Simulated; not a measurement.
# Te2Li2Hf2, r2SCANh: a self-consistent calculation at fixed positions

Program: an electronic-structure code (development build), plane waves with its own PAW datasets. The cell is a known structure type with other elements put in, at an estimated volume. It was generated, and needn't be a real material.

## Input

Lengths are in Å, energies in eV and positions fractional. Keys for the starting density, mixing and convergence are left out.

```yaml
crystal:
  lattice:
    - [4.087241, 0.0, 0.0]
    - [0.0, 4.087241, 0.0]
    - [0.0, 0.0, 7.641673]
  atoms:
    - { symbol: Te, position: [0.0, 0.5, 0.635] }
    - { symbol: Te, position: [0.5, 0.0, 0.365] }
    - { symbol: Li, position: [0.0, 0.5, 0.17] }
    - { symbol: Li, position: [0.5, 0.0, 0.83] }
    - { symbol: Hf, position: [0.0, 0.0, 0.0] }
    - { symbol: Hf, position: [0.5, 0.5, 0.0] }
kpoints:
  mp_grid: { grid: [3, 3, 2], shift: [0, 0, 0] }
magnetization:
  spin_polarized: false
scf:
  occupations: { method: fermi_dirac }
hamiltonian:
  pseudopotentials: { kind: paw }
  xc: r2scanh
basis:
  ecutwfc: 500
```

## Result

The hybrid ran on the mesh above. Its free energy and density were then corrected to a 5×5×3 mesh, by adding the change that an r2SCAN run showed between the two meshes.

- Free energy: -45859.1419 eV per cell, -7643.1903 eV per atom (its zero depends on the PAW datasets)
- Valence electrons: 90
- k-points at the start of the run: 6
- Spin: not polarised

Electrons near each atom are the smooth valence density's integral over a sphere (radii in Å: Te 1.40, Li 1.40, Hf 1.40). The spheres may overlap, only waves up to 11 Å⁻¹ are summed, and the values aren't ionic charges.

| Atom | Electrons |
|---|---|
| Te 1 | 13.98 |
| Te 2 | 13.98 |
| Li 3 | 3.44 |
| Li 4 | 3.44 |
| Hf 5 | 24.20 |
| Hf 6 | 24.20 |

Long-wave Fourier components of the smooth valence density, as its integral over the cell times exp(-iG·r), in electrons:

| h k l | d, Å | Re | Im |
|---|---|---|---|
| 0 0 1 | 7.642 | 31.7 | 0.00 |
| 0 0 2 | 3.821 | 35.0 | 0.00 |
| 0 1 1 | 3.604 | 0.00 | -12.7 |
| 0 1 -1 | 3.604 | 0.00 | 12.7 |
| 1 0 1 | 3.604 | 0.00 | 12.7 |
| 1 0 -1 | 3.604 | 0.00 | -12.7 |
| 1 1 0 | 2.890 | 11.9 | 0.00 |
| 1 -1 0 | 2.890 | 11.9 | 0.00 |
| 0 1 2 | 2.791 | 0.00 | 20.4 |
| 0 1 -2 | 2.791 | 0.00 | -20.4 |
| 1 0 2 | 2.791 | 0.00 | -20.4 |
| 1 0 -2 | 2.791 | 0.00 | 20.4 |
| 1 1 1 | 2.703 | 41.5 | 0.00 |
| 1 1 -1 | 2.703 | 41.5 | 0.00 |

This state isn't known to be the ground state.
